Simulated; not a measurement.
# TmRu2Si2, PBE +U with spin-orbit coupling: a self-consistent calculation at fixed positions

Program: an electronic-structure code (development build), plane waves with its own PAW datasets. The cell is a known structure type with other elements put in, then strained and with its atoms displaced. It was generated, and needn't be a real material.

## Input

Lengths are in Å, energies in eV and positions fractional. Keys for the starting density, mixing and convergence are left out.

```yaml
crystal:
  lattice:
    - [-0.027663, 3.988664, -0.067065]
    - [4.20768, -0.027663, 0.080142]
    - [1.996583, 2.058681, -4.650977]
  atoms:
    - { symbol: Tm, position: [0.080235, 0.024324, 0.975407] }
    - { symbol: Ru, position: [0.755072, 0.181286, 0.47724] }
    - { symbol: Ru, position: [0.238945, 0.74755, 0.470138] }
    - { symbol: Si, position: [0.320375, 0.367096, 0.29412] }
    - { symbol: Si, position: [0.591164, 0.512603, 0.86357] }
kpoints:
  mp_grid: { grid: [5, 5, 4], shift: [0.5, 0.5, 0.5] }
magnetization:
  noncollinear: true
  spin_orbit: true
scf:
  occupations: { method: fermi_dirac }
hamiltonian:
  pseudopotentials: { kind: paw_fr }
  xc: pbe
  hubbard:
    projectors: all-electron-ortho-atomic
    sites: [{ species: Ru, l: d, u_eff: 1.03 }]
basis:
  ecutwfc: 420
```

## Result

- Free energy: -25956.8596 eV per cell, -5191.3719 eV per atom (its zero depends on the PAW datasets)
- Energy extrapolated to zero smearing: -25956.6619 eV per cell
- Valence electrons: 63
- k-points at the start of the run: 50
- Spin: spinor wavefunctions, with every site's spin moment under 0.01 μB

Electrons near each atom are the smooth valence density's integral over a sphere (radii in Å: Tm 1.40, Ru 1.40, Si 1.40). The spheres may overlap, only waves up to 11 Å⁻¹ are summed, and the values aren't ionic charges.

| Atom | Electrons |
|---|---|
| Tm 1 | 21.01 |
| Ru 2 | 15.56 |
| Ru 3 | 15.55 |
| Si 4 | 5.13 |
| Si 5 | 3.76 |

Eigenvalues of the Hubbard occupation matrices (spin and orbital together):

- Ru 2 4d: 0.69 0.69 0.72 0.72 0.77 0.77 0.80 0.80 0.81 0.81
- Ru 3 4d: 0.68 0.68 0.72 0.72 0.78 0.78 0.80 0.80 0.82 0.82

Long-wave Fourier components of the smooth valence density, as the integral over the cell of the density times exp(-iG·r), in electrons:

| h k l | d, Å | Re | Im |
|---|---|---|---|
| 0 0 1 | 4.653 | -5.58 | -1.85 |
| 0 1 0 | 3.889 | 19.2 | -2.97 |
| 0 1 1 | 3.777 | 11.5 | -1.32 |
| 1 0 1 | 3.709 | 11.8 | -5.68 |
| 1 0 0 | 3.621 | 14.2 | -9.06 |
| 1 -1 0 | 2.911 | -1.45 | -1.74 |
| 1 1 1 | 2.875 | -1.61 | -14.4 |
| 0 1 -1 | 2.544 | 9.95 | -4.36 |
| 1 -1 1 | 2.527 | 29.9 | -3.84 |
| 1 0 2 | 2.489 | 15.3 | -2.30 |
| 0 1 2 | 2.451 | 16.2 | 3.14 |
| 1 1 0 | 2.449 | 26.0 | -4.46 |
| 1 1 2 | 2.443 | 26.0 | 3.56 |
| 1 -1 -1 | 2.413 | 25.6 | -12.0 |

A later search on this cell and these settings reached a lower state, so the state above isn't the ground state. An open f shell has many self-consistent states, and a run often ends in a higher one.
